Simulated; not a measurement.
# La2Se4V2Pb2, a composed functional: a self-consistent calculation at fixed positions

Program: an electronic-structure code (development build), plane waves with its own PAW datasets. The cell is disordered. It was generated, and needn't be a real material.

## Input

Lengths are in Å, energies in eV and positions fractional. Keys for the starting density, mixing and convergence are left out.

```yaml
crystal:
  lattice:
    - [6.527247, 0.324682, -0.746036]
    - [0.111835, 5.939285, -0.803234]
    - [-0.478604, -0.867311, 6.938748]
  atoms:
    - { symbol: La, position: [0.607447, 0.374001, 0.762179] }
    - { symbol: La, position: [0.994471, 0.890884, 0.727373] }
    - { symbol: Se, position: [0.668098, 0.99613, 0.371122] }
    - { symbol: Se, position: [0.480416, 0.896045, 0.799003] }
    - { symbol: Se, position: [0.300765, 0.970754, 0.45852] }
    - { symbol: Se, position: [0.66964, 0.575752, 0.405979] }
    - { symbol: V, position: [0.409085, 0.247598, 0.131707] }
    - { symbol: V, position: [0.979129, 0.241239, 0.29897] }
    - { symbol: Pb, position: [0.916764, 0.671428, 0.156852] }
    - { symbol: Pb, position: [0.334013, 0.721872, 0.076177] }
kpoints:
  mp_grid: { grid: [3, 3, 3], shift: [0.5, 0.0, 0.0] }
magnetization:
  spin_polarized: false
scf:
  occupations: { method: fermi_dirac }
  lower_state_search: "off"
hamiltonian:
  pseudopotentials: { kind: paw }
  xc: { exchange: r2scan, correlation: pbesol }
basis:
  ecutwfc: 500
```

## Result

- Free energy: -64197.4360 eV per cell, -6419.7436 eV per atom (its zero depends on the PAW datasets)
- Energy extrapolated to zero smearing: -64197.2488 eV per cell
- Valence electrons: 140
- k-points at the start of the run: 14
- Spin: not polarised

Electrons near each atom are the smooth valence density's integral over a sphere (radii in Å: La 1.40, Se 1.40, V 1.40, Pb 1.40). The spheres may overlap, only waves up to 11 Å⁻¹ are summed, and the values aren't ionic charges.

| Atom | Electrons |
|---|---|
| La 1 | 8.20 |
| La 2 | 8.15 |
| Se 3 | 15.26 |
| Se 4 | 15.18 |
| Se 5 | 15.19 |
| Se 6 | 15.19 |
| V 7 | 11.68 |
| V 8 | 11.62 |
| Pb 9 | 12.13 |
| Pb 10 | 12.18 |

Long-wave Fourier components of the smooth valence density, as its integral over the cell times exp(-iG·r), in electrons:

| h k l | d, Å | Re | Im |
|---|---|---|---|
| 0 0 1 | 6.675 | -10.7 | -26.9 |
| 1 0 0 | 6.458 | -25.3 | 6.24 |
| 0 1 0 | 5.790 | 20.7 | 16.4 |
| 1 0 -1 | 5.098 | -6.35 | -4.80 |
| 0 1 -1 | 5.029 | -6.54 | -4.45 |
| 1 1 0 | 4.392 | -9.16 | -18.8 |
| 1 1 -1 | 4.319 | 1.30 | 8.65 |
| 1 0 1 | 4.289 | 6.10 | -24.7 |
| 1 -1 0 | 4.234 | -9.89 | -12.6 |
| 0 1 1 | 3.922 | -21.4 | 11.2 |
| 1 -1 1 | 3.691 | -2.72 | -2.80 |
| 1 -1 -1 | 3.471 | -6.33 | 7.87 |
| 0 0 2 | 3.337 | -10.6 | 16.1 |
| 0 1 -2 | 3.259 | -2.47 | -8.04 |

This state isn't known to be the ground state.
